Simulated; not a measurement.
# In2Nd2O8, PBE: a self-consistent calculation at fixed positions

Program: an electronic-structure code (development build), plane waves with its own PAW datasets. The cell is a known structure type with other elements put in, then strained and with its atoms displaced. It was generated, and needn't be a real material.

## Input

Lengths are in Å, energies in eV and positions fractional. Keys for the starting density, mixing and convergence are left out.

```yaml
crystal:
  lattice:
    - [0.313619, 5.341086, 0.148461]
    - [5.624748, -0.112482, 0.088838]
    - [2.563956, -2.882717, -5.88168]
  atoms:
    - { symbol: In, position: [0.78322, 0.424156, 0.675043] }
    - { symbol: In, position: [0.198785, 0.617258, 0.274467] }
    - { symbol: Nd, position: [0.349796, 0.909184, 0.745596] }
    - { symbol: Nd, position: [0.683077, 0.142806, 0.24014] }
    - { symbol: O, position: [0.221646, 0.154894, 0.914629] }
    - { symbol: O, position: [0.752984, 0.408173, 0.93757] }
    - { symbol: O, position: [0.831719, 0.846866, 0.119351] }
    - { symbol: O, position: [0.24247, 0.555005, 0.083662] }
    - { symbol: O, position: [0.968287, 0.707145, 0.572876] }
    - { symbol: O, position: [0.603452, 0.195419, 0.583579] }
    - { symbol: O, position: [0.995022, 0.263775, 0.461149] }
    - { symbol: O, position: [0.396753, 0.794063, 0.421328] }
kpoints:
  mp_grid: { grid: [4, 4, 3], shift: [0.0, 0.0, 0.5] }
magnetization:
  spin_polarized: false
scf:
  occupations: { method: fermi_dirac }
  lower_state_search: "off"
hamiltonian:
  pseudopotentials: { kind: paw }
  xc: pbe
basis:
  ecutwfc: 420
```

## Result

- Free energy: -30389.6863 eV per cell, -2532.4739 eV per atom (its zero depends on the PAW datasets)
- Energy extrapolated to zero smearing: -30389.3019 eV per cell
- Valence electrons: 102
- k-points at the start of the run: 26
- Spin: not polarised

Electrons near each atom are the smooth valence density's integral over a sphere (radii in Å: In 1.40, Nd 1.40, O 0.95). The spheres may overlap, only waves up to 11 Å⁻¹ are summed, and the values aren't ionic charges.

| Atom | Electrons |
|---|---|
| In 1 | 12.43 |
| In 2 | 13.39 |
| Nd 3 | 11.34 |
| Nd 4 | 11.49 |
| O 5 | 5.47 |
| O 6 | 5.61 |
| O 7 | 5.58 |
| O 8 | 5.86 |
| O 9 | 5.57 |
| O 10 | 5.72 |
| O 11 | 5.61 |
| O 12 | 5.73 |

Long-wave Fourier components of the smooth valence density, as its integral over the cell times exp(-iG·r), in electrons:

| h k l | d, Å | Re | Im |
|---|---|---|---|
| 0 0 1 | 5.843 | -7.45 | -1.39 |
| 0 1 0 | 5.123 | -3.95 | -1.52 |
| 0 1 1 | 5.009 | 7.05 | 0.54 |
| 1 0 -1 | 4.960 | 2.80 | -0.59 |
| 1 0 0 | 4.761 | 1.60 | 1.96 |
| 1 1 0 | 3.946 | 8.68 | -0.11 |
| 1 -1 -1 | 3.801 | -12.3 | -0.69 |
| 1 1 -1 | 3.365 | -32.1 | 10.5 |
| 0 1 -1 | 3.246 | -6.90 | -1.86 |
| 1 0 -2 | 3.232 | -7.98 | 4.59 |
| 1 -1 -2 | 3.214 | 25.5 | -1.44 |
| 1 1 1 | 3.182 | 25.2 | -1.69 |
| 0 1 2 | 3.159 | -0.04 | -0.68 |
| 1 -1 0 | 3.159 | -28.8 | -3.75 |

This state isn't known to be the ground state.
